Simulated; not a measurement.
# K2LiAlF6, PBE: a self-consistent calculation at fixed positions

Program: an electronic-structure code (development build), plane waves with its own PAW datasets. The cell is strained, with displaced atoms. It was generated, and needn't be a real material.

## Input

Lengths are in Å, energies in eV and positions fractional. Keys for the starting density, mixing and convergence are left out.

```yaml
crystal:
  lattice:
    - [0.007276, 3.802959, 4.126877]
    - [4.057739, 0.021181, 4.112971]
    - [4.010988, 3.742303, 0.067932]
  atoms:
    - { symbol: K, position: [0.240059, 0.215761, 0.317608] }
    - { symbol: K, position: [0.735578, 0.772107, 0.759259] }
    - { symbol: Li, position: [0.503374, 0.479561, 0.515123] }
    - { symbol: Al, position: [0.990858, 0.985814, 0.057394] }
    - { symbol: F, position: [0.714228, 0.214572, 0.273271] }
    - { symbol: F, position: [0.240463, 0.737315, 0.305931] }
    - { symbol: F, position: [0.26022, 0.759024, 0.748134] }
    - { symbol: F, position: [0.787862, 0.232498, 0.787101] }
    - { symbol: F, position: [0.198812, 0.244299, 0.799446] }
    - { symbol: F, position: [0.698504, 0.817795, 0.221436] }
kpoints:
  mp_grid: { grid: [4, 4, 4], shift: [0.5, 0.0, 0.5] }
magnetization:
  spin_polarized: false
scf:
  occupations: { method: fermi_dirac }
  lower_state_search: "off"
hamiltonian:
  pseudopotentials: { kind: paw }
  xc: pbe
basis:
  ecutwfc: 420
```

## Result

- Free energy: -8681.6476 eV per cell, -868.1648 eV per atom (its zero depends on the PAW datasets)
- Energy extrapolated to zero smearing: -8681.6476 eV per cell
- Valence electrons: 66
- k-points at the start of the run: 32
- Spin: not polarised

Electrons near each atom are the smooth valence density's integral over a sphere (radii in Å: K 1.40, Li 1.40, Al 1.40, F 0.96). The spheres may overlap, only waves up to 11 Å⁻¹ are summed, and the values aren't ionic charges.

| Atom | Electrons |
|---|---|
| K 1 | 7.93 |
| K 2 | 7.88 |
| Li 3 | 3.46 |
| Al 4 | 3.59 |
| F 5 | 6.78 |
| F 6 | 6.76 |
| F 7 | 6.71 |
| F 8 | 6.79 |
| F 9 | 6.74 |
| F 10 | 6.74 |

Long-wave Fourier components of the smooth valence density, as its integral over the cell times exp(-iG·r), in electrons:

| h k l | d, Å | Re | Im |
|---|---|---|---|
| 1 1 1 | 4.598 | 2.57 | -0.24 |
| 1 0 0 | 4.592 | -1.18 | -0.23 |
| 0 1 0 | 4.566 | 6.22 | -0.53 |
| 0 0 1 | 4.496 | -2.08 | 0.57 |
| 1 1 0 | 4.085 | 2.76 | -0.61 |
| 0 1 1 | 4.030 | 2.41 | -3.51 |
| 1 0 1 | 3.761 | 3.43 | 9.19 |
| 1 2 1 | 2.889 | 1.82 | -3.16 |
| 1 0 -1 | 2.850 | 1.34 | -0.14 |
| 2 1 1 | 2.796 | 1.81 | 1.06 |
| 1 -1 0 | 2.764 | -0.67 | 7.19 |
| 0 1 -1 | 2.739 | 1.46 | 1.62 |
| 1 1 2 | 2.736 | 1.33 | 1.88 |
| 2 2 1 | 2.462 | 3.93 | -0.04 |

This state isn't known to be the ground state.
